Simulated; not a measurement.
# Cr2Cs3NaO8, r2SCAN: a self-consistent calculation at fixed positions

Program: an electronic-structure code (development build), plane waves with its own PAW datasets. The cell is a known structure type with other elements put in, then strained and with its atoms displaced. It was generated, and needn't be a real material.

## Input

Lengths are in Å, energies in eV and positions fractional. Keys for the starting density, mixing and convergence are left out.

```yaml
crystal:
  lattice:
    - [3.061565, 5.295926, 0.000307]
    - [-3.055505, 5.292427, 0.000737]
    - [-0.000551, 0.000774, 7.840916]
  atoms:
    - { symbol: Cr, position: [0.346464, 0.325418, 0.270868] }
    - { symbol: Cr, position: [0.680556, 0.661387, 0.738841] }
    - { symbol: Cs, position: [0.329213, 0.329145, 0.840304] }
    - { symbol: Cs, position: [0.669919, 0.66439, 0.170307] }
    - { symbol: Cs, position: [0.012162, 0.005666, 0.503978] }
    - { symbol: Na, position: [0.995062, 0.005792, 0.984516] }
    - { symbol: O, position: [0.342922, 0.336373, 0.486342] }
    - { symbol: O, position: [0.662856, 0.657287, 0.519293] }
    - { symbol: O, position: [0.179389, 0.175522, 0.181494] }
    - { symbol: O, position: [0.634072, 0.185795, 0.204679] }
    - { symbol: O, position: [0.18011, 0.640728, 0.195331] }
    - { symbol: O, position: [0.362974, 0.812577, 0.811381] }
    - { symbol: O, position: [0.813653, 0.812866, 0.802962] }
    - { symbol: O, position: [0.814424, 0.354274, 0.80755] }
kpoints:
  mp_grid: { grid: [4, 4, 3], shift: [0.0, 0.0, 0.5] }
magnetization:
  spin_polarized: false
scf:
  occupations: { method: fermi_dirac }
  lower_state_search: "off"
hamiltonian:
  pseudopotentials: { kind: paw }
  xc: r2scan
basis:
  ecutwfc: 500
```

## Result

- Free energy: -29867.9168 eV per cell, -2133.4226 eV per atom (its zero depends on the PAW datasets)
- Energy extrapolated to zero smearing: -29867.9168 eV per cell
- Valence electrons: 112
- k-points at the start of the run: 26
- Spin: not polarised

Electrons near each atom are the smooth valence density's integral over a sphere (radii in Å: Cr 1.40, Cs 1.40, Na 1.40, O 0.95). The spheres may overlap, only waves up to 11 Å⁻¹ are summed, and the values aren't ionic charges.

| Atom | Electrons |
|---|---|
| Cr 1 | 15.85 |
| Cr 2 | 16.11 |
| Cs 3 | 6.73 |
| Cs 4 | 6.73 |
| Cs 5 | 6.69 |
| Na 6 | 8.31 |
| O 7 | 5.62 |
| O 8 | 5.60 |
| O 9 | 5.59 |
| O 10 | 5.74 |
| O 11 | 5.60 |
| O 12 | 5.61 |
| O 13 | 5.78 |
| O 14 | 5.66 |

Long-wave Fourier components of the smooth valence density, as its integral over the cell times exp(-iG·r), in electrons:

| h k l | d, Å | Re | Im |
|---|---|---|---|
| 0 0 1 | 7.841 | 6.50 | 0.99 |
| 1 0 0 | 5.299 | -7.77 | 0.85 |
| 1 1 0 | 5.294 | -6.50 | -0.68 |
| 0 1 0 | 5.294 | -7.59 | -1.13 |
| 1 0 -1 | 4.391 | 30.2 | -2.30 |
| 1 0 1 | 4.391 | -15.3 | 2.26 |
| 1 1 1 | 4.388 | 28.6 | -1.26 |
| 0 1 1 | 4.388 | -15.5 | 0.28 |
| 1 1 -1 | 4.387 | -17.0 | -0.62 |
| 0 1 -1 | 4.387 | 29.7 | 0.39 |
| 0 0 2 | 3.921 | -26.4 | 2.58 |
| 1 0 -2 | 3.152 | 12.0 | -1.77 |
| 1 0 2 | 3.152 | 17.7 | -2.75 |
| 0 1 2 | 3.151 | 18.2 | -0.10 |

This state isn't known to be the ground state.
